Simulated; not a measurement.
# Dy2Ni4, PBE: a self-consistent calculation at fixed positions

Program: an electronic-structure code (development build), plane waves with its own PAW datasets. The cell matches entry 1525323 of the Crystallography Open Database, at 0.999 times its volume per atom.

## Input

Lengths are in Å, energies in eV and positions fractional. Keys for the starting density, mixing and convergence are left out.

```yaml
crystal:
  lattice:
    - [0.0, 3.56834955, 3.56834955]
    - [3.56834955, 0.0, 3.56834955]
    - [3.56834955, 3.56834955, 0.0]
  atoms:
    - { symbol: Dy, position: [0.0, 0.0, 0.0], spin: 5.0 }
    - { symbol: Dy, position: [0.25, 0.25, 0.25], spin: 5.0 }
    - { symbol: Ni, position: [0.625, 0.625, 0.625], spin: 2.0 }
    - { symbol: Ni, position: [0.125, 0.625, 0.625], spin: 2.0 }
    - { symbol: Ni, position: [0.625, 0.625, 0.125], spin: 2.0 }
    - { symbol: Ni, position: [0.625, 0.125, 0.625], spin: 2.0 }
kpoints:
  mp_grid: { grid: [5, 5, 5], shift: [0.0, 0.0, 0.0] }
magnetization:
  spin_polarized: true
scf:
  occupations: { method: gaussian, width: 0.0247 }
hamiltonian:
  pseudopotentials: { kind: paw }
  xc: pbe
basis:
  ecutwfc: 420
```

## Result

- Free energy: -44571.9033 eV per cell, -7428.6506 eV per atom (its zero depends on the PAW datasets)
- Energy extrapolated to zero smearing: -44571.8994 eV per cell
- Valence electrons: 112
- k-points at the start of the run: 63 (the crystal's symmetry wasn't imposed)
- Spin: collinear
- Total spin moment of the cell: about 9.8 μB

Electrons near each atom are the smooth valence density's integral over a sphere (radii in Å: Dy 1.40, Ni 1.38). The spheres may overlap, only waves up to 11 Å⁻¹ are summed, and the values aren't ionic charges. The spin moments are the program's own, from other spheres that don't overlap.

| Atom | Electrons | Spin moment, μB |
|---|---|---|
| Dy 1 | 18.00 | 4.67 |
| Dy 2 | 18.00 | 4.67 |
| Ni 3 | 17.81 | 0.10 |
| Ni 4 | 17.81 | 0.11 |
| Ni 5 | 17.81 | 0.13 |
| Ni 6 | 17.81 | 0.11 |

Long-wave Fourier components of the smooth valence density, as its integral over the cell times exp(-iG·r), in electrons:

| h k l | d, Å | Re | Im |
|---|---|---|---|
| 0 0 1 | 4.120 | -6.60 | 6.60 |
| 0 1 0 | 4.120 | -6.59 | 6.60 |
| 1 0 0 | 4.120 | -6.60 | 6.59 |
| 1 1 1 | 4.120 | -6.60 | -6.60 |
| 0 1 -1 | 2.523 | 21.9 | 0.00 |
| 1 0 -1 | 2.523 | 21.9 | 0.00 |
| 1 1 2 | 2.523 | 21.9 | 0.00 |
| 1 2 1 | 2.523 | 21.8 | 0.00 |
| 1 -1 0 | 2.523 | 21.9 | 0.00 |
| 2 1 1 | 2.523 | 21.8 | 0.00 |
| 0 1 2 | 2.152 | 25.0 | 25.0 |
| 0 2 1 | 2.152 | 25.0 | 25.0 |
| 1 0 2 | 2.152 | 25.0 | 25.0 |
| 1 1 -1 | 2.152 | 25.0 | -25.0 |

This state isn't known to be the ground state. An open f shell has many self-consistent states, and a run often ends in a higher one.
